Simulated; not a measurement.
# Ce2Al2O6, PBEsol +U: a self-consistent calculation at fixed positions

Program: an electronic-structure code (development build), plane waves with its own PAW datasets. The cell is a known structure type with other elements put in, at an estimated volume. It was generated, and needn't be a real material.

## Input

Lengths are in Å, energies in eV and positions fractional. Keys for the starting density, mixing and convergence are left out.

```yaml
crystal:
  lattice:
    - [2.69539572, 1.55618777, 4.40048484]
    - [-2.69539572, 1.55618777, 4.40048484]
    - [0.0, -3.11238559, 4.40048484]
  atoms:
    - { symbol: Ce, position: [0.25, 0.25, 0.25], spin: 1.0 }
    - { symbol: Ce, position: [0.75, 0.75, 0.75], spin: -1.0 }
    - { symbol: Al, position: [0.0, 0.0, 0.0] }
    - { symbol: Al, position: [0.5, 0.5, 0.5] }
    - { symbol: O, position: [0.7616, 0.7384, 0.25] }
    - { symbol: O, position: [0.25, 0.7616, 0.7384] }
    - { symbol: O, position: [0.7384, 0.25, 0.7616] }
    - { symbol: O, position: [0.2384, 0.2616, 0.75] }
    - { symbol: O, position: [0.75, 0.2384, 0.2616] }
    - { symbol: O, position: [0.2616, 0.75, 0.2384] }
kpoints:
  mp_grid: { grid: [4, 4, 4], shift: [0.0, 0.0, 0.0] }
magnetization:
  spin_polarized: true
scf:
  occupations: { method: fermi_dirac }
hamiltonian:
  pseudopotentials: { kind: paw }
  xc: pbesol
  hubbard:
    projectors: all-electron-ortho-atomic
    sites:
      - { species: Ce, l: f, u_eff: 4.98 }
      - { species: O, l: p, u_eff: 0.0 }
    v: [{ species: [Ce, O], l: [f, p], v: 0.48, r_cut: 3.159 }]
basis:
  ecutwfc: 420
```

## Result

- Free energy: -17399.8419 eV per cell, -1739.9842 eV per atom (its zero depends on the PAW datasets)
- Energy extrapolated to zero smearing: -17399.8419 eV per cell
- Valence electrons: 66
- k-points at the start of the run: 36 (the crystal's symmetry wasn't imposed)
- Spin: collinear
- Total spin moment of the cell: about 0.0 μB

Electrons near each atom are the smooth valence density's integral over a sphere (radii in Å: Ce 1.40, Al 1.40, O 0.95). The spheres may overlap, only waves up to 11 Å⁻¹ are summed, and the values aren't ionic charges. The spin moments are the program's own, from other spheres that don't overlap.

| Atom | Electrons | Spin moment, μB |
|---|---|---|
| Ce 1 | 9.21 | 0.96 |
| Ce 2 | 9.21 | -0.96 |
| Al 3 | 3.92 | 0.00 |
| Al 4 | 3.92 | 0.00 |
| O 5 | 5.76 | 0.00 |
| O 6 | 5.76 | 0.00 |
| O 7 | 5.76 | 0.00 |
| O 8 | 5.76 | 0.00 |
| O 9 | 5.76 | 0.00 |
| O 10 | 5.76 | 0.00 |

Long-wave Fourier components of the smooth valence density, as its integral over the cell times exp(-iG·r), in electrons:

| h k l | d, Å | Re | Im |
|---|---|---|---|
| 1 1 0 | 3.812 | -0.59 | 0.00 |
| 1 0 1 | 3.812 | -0.59 | 0.00 |
| 0 1 1 | 3.812 | -0.59 | 0.00 |
| 0 1 -1 | 2.695 | -0.39 | 0.00 |
| 1 0 -1 | 2.695 | -0.39 | 0.00 |
| 1 -1 0 | 2.695 | -0.37 | 0.00 |
| 1 1 2 | 2.695 | -0.30 | 0.00 |
| 2 1 1 | 2.695 | -0.28 | 0.00 |
| 1 2 1 | 2.695 | -0.28 | 0.00 |
| 1 0 2 | 2.299 | -2.12 | 0.00 |
| 0 1 2 | 2.299 | 2.12 | 0.00 |
| 2 1 0 | 2.299 | -2.12 | 0.00 |
| 1 2 0 | 2.299 | 2.12 | 0.00 |
| 2 0 1 | 2.299 | 2.12 | 0.00 |

This state isn't known to be the ground state. An open f shell has many self-consistent states, and a run often ends in a higher one.
